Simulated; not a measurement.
# Ag7CuS4, r2SCAN: a self-consistent calculation at fixed positions

Program: an electronic-structure code (development build), plane waves with its own PAW datasets. The cell is a crystal's, with a point defect. It was generated, and needn't be a real material.

## Input

Lengths are in Å, energies in eV and positions fractional. Keys for the starting density, mixing and convergence are left out.

```yaml
crystal:
  lattice:
    - [6.726886, 0.131146, -0.006521]
    - [0.080889, 4.126807, -0.023896]
    - [-0.007073, -0.042023, 7.538634]
  atoms:
    - { symbol: Ag, position: [0.042519, 0.225968, 0.40804] }
    - { symbol: Ag, position: [0.480274, 0.762695, 0.894323] }
    - { symbol: Cu, position: [0.53591, 0.263586, 0.594031] }
    - { symbol: Ag, position: [0.971507, 0.74978, 0.087028] }
    - { symbol: Ag, position: [0.123103, 0.394656, 0.830249] }
    - { symbol: Ag, position: [0.37658, 0.595755, 0.315864] }
    - { symbol: Ag, position: [0.610092, 0.099916, 0.169227] }
    - { symbol: Ag, position: [0.87362, 0.914199, 0.684834] }
    - { symbol: S, position: [0.216983, 0.142907, 0.157577] }
    - { symbol: S, position: [0.282537, 0.859157, 0.641331] }
    - { symbol: S, position: [0.727216, 0.353194, 0.850278] }
    - { symbol: S, position: [0.80177, 0.641153, 0.348413] }
kpoints:
  mp_grid: { grid: [3, 5, 3], shift: [0.5, 0.0, 0.5] }
magnetization:
  spin_polarized: false
scf:
  occupations: { method: fermi_dirac }
  lower_state_search: "off"
hamiltonian:
  pseudopotentials: { kind: paw }
  xc: r2scan
basis:
  ecutwfc: 500
```

## Result

- Free energy: -63481.0035 eV per cell, -5290.0836 eV per atom (its zero depends on the PAW datasets)
- Energy extrapolated to zero smearing: -63480.9934 eV per cell
- Valence electrons: 176
- k-points at the start of the run: 23
- Spin: not polarised

Electrons near each atom are the smooth valence density's integral over a sphere (radii in Å: Ag 1.40, Cu 1.40, S 1.32). The spheres may overlap, only waves up to 11 Å⁻¹ are summed, and the values aren't ionic charges.

| Atom | Electrons |
|---|---|
| Ag 1 | 18.31 |
| Ag 2 | 18.24 |
| Cu 3 | 18.33 |
| Ag 4 | 18.22 |
| Ag 5 | 18.07 |
| Ag 6 | 18.09 |
| Ag 7 | 18.08 |
| Ag 8 | 18.14 |
| S 9 | 5.56 |
| S 10 | 5.40 |
| S 11 | 5.49 |
| S 12 | 5.44 |

Long-wave Fourier components of the smooth valence density, as its integral over the cell times exp(-iG·r), in electrons:

| h k l | d, Å | Re | Im |
|---|---|---|---|
| 0 0 1 | 7.538 | 1.76 | 1.81 |
| 1 0 0 | 6.723 | -1.10 | -0.55 |
| 1 0 -1 | 5.021 | 5.38 | -1.57 |
| 1 0 1 | 5.013 | -2.90 | 4.18 |
| 0 1 0 | 4.124 | 2.95 | -3.00 |
| 0 0 2 | 3.769 | -17.4 | -0.21 |
| 0 1 -1 | 3.635 | -0.74 | 26.5 |
| 0 1 1 | 3.601 | 0.88 | 28.1 |
| 1 1 0 | 3.578 | 0.67 | 24.0 |
| 1 -1 0 | 3.456 | 2.95 | 21.0 |
| 2 0 0 | 3.361 | 43.1 | -4.27 |
| 1 0 -2 | 3.290 | -25.5 | -3.61 |
| 1 0 2 | 3.285 | 30.7 | 5.15 |
| 1 1 -1 | 3.246 | -17.9 | 6.14 |

This state isn't known to be the ground state.
